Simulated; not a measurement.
# S8Cu4La4, a composed functional: a self-consistent calculation at fixed positions

Program: an electronic-structure code (development build), plane waves with its own PAW datasets. The cell is a slab in vacuum. It was generated, and needn't be a real material.

## Input

Lengths are in Å, energies in eV and positions fractional. Keys for the starting density, mixing and convergence are left out.

```yaml
crystal:
  lattice:
    - [10.530703, 0.0, 0.0]
    - [0.069134, -7.20142, 0.0]
    - [0.0, 0.0, 15.578505]
  atoms:
    - { symbol: S, position: [0.256362, 0.203055, 0.160387] }
    - { symbol: S, position: [0.922089, 0.730181, 0.24016] }
    - { symbol: S, position: [0.164861, 0.760138, 0.09831] }
    - { symbol: S, position: [0.508755, 0.283108, 0.011495] }
    - { symbol: S, position: [0.615503, 0.385402, 0.237291] }
    - { symbol: S, position: [0.576299, 0.871878, 0.167766] }
    - { symbol: S, position: [0.828307, 0.599027, 0.024865] }
    - { symbol: S, position: [0.891481, 0.125433, 0.094074] }
    - { symbol: Cu, position: [0.464283, 0.14916, 0.230557] }
    - { symbol: Cu, position: [0.722309, 0.657984, 0.171109] }
    - { symbol: Cu, position: [0.983563, 0.867775, 0.040777] }
    - { symbol: Cu, position: [0.714297, 0.322587, 0.081106] }
    - { symbol: La, position: [0.7697, 0.04171, 0.286121] }
    - { symbol: La, position: [0.408158, 0.53527, 0.121742] }
    - { symbol: La, position: [0.167756, 0.929501, 0.268919] }
    - { symbol: La, position: [0.017434, 0.445218, 0.131054] }
kpoints:
  mp_grid: { grid: [2, 3, 1], shift: [0.0, 0.0, 0.0] }
magnetization:
  spin_polarized: false
scf:
  occupations: { method: gaussian, width: 0.2086 }
  lower_state_search: "off"
hamiltonian:
  pseudopotentials: { kind: paw }
  xc: { exchange: rpw86, correlation: lda }
basis:
  ecutwfc: 420
```

## Result

- Free energy: -59710.5660 eV per cell, -3731.9104 eV per atom (its zero depends on the PAW datasets)
- Energy extrapolated to zero smearing: -59710.4680 eV per cell
- Valence electrons: 168
- k-points at the start of the run: 4
- Spin: not polarised

Electrons near each atom are the smooth valence density's integral over a sphere (radii in Å: S 1.32, Cu 1.40, La 1.40). The spheres may overlap, only waves up to 11 Å⁻¹ are summed, and the values aren't ionic charges.

| Atom | Electrons |
|---|---|
| S 1 | 5.36 |
| S 2 | 5.41 |
| S 3 | 5.44 |
| S 4 | 5.22 |
| S 5 | 5.36 |
| S 6 | 5.37 |
| S 7 | 5.28 |
| S 8 | 5.42 |
| Cu 9 | 18.34 |
| Cu 10 | 18.59 |
| Cu 11 | 18.47 |
| Cu 12 | 18.36 |
| La 13 | 8.10 |
| La 14 | 8.15 |
| La 15 | 8.14 |
| La 16 | 8.22 |

Long-wave Fourier components of the smooth valence density, as its integral over the cell times exp(-iG·r), in electrons:

| h k l | d, Å | Re | Im |
|---|---|---|---|
| 0 0 1 | 15.579 | 85.4 | -114 |
| 1 0 0 | 10.530 | 0.23 | 36.4 |
| 1 0 1 | 8.724 | 31.9 | 33.3 |
| 1 0 -1 | 8.724 | -10.9 | 12.5 |
| 0 0 2 | 7.789 | -21.2 | -79.6 |
| 0 1 0 | 7.201 | 3.61 | -2.03 |
| 0 1 1 | 6.537 | -15.0 | -4.51 |
| 0 1 -1 | 6.537 | -8.85 | 8.19 |
| 1 0 2 | 6.262 | 47.3 | 3.38 |
| 1 0 -2 | 6.262 | 6.87 | 4.58 |
| 1 1 0 | 5.971 | 9.20 | 19.0 |
| 1 -1 0 | 5.918 | 10.2 | -51.2 |
| 1 1 1 | 5.575 | 23.9 | 14.5 |
| 1 1 -1 | 5.575 | 7.62 | 2.00 |

This state isn't known to be the ground state.
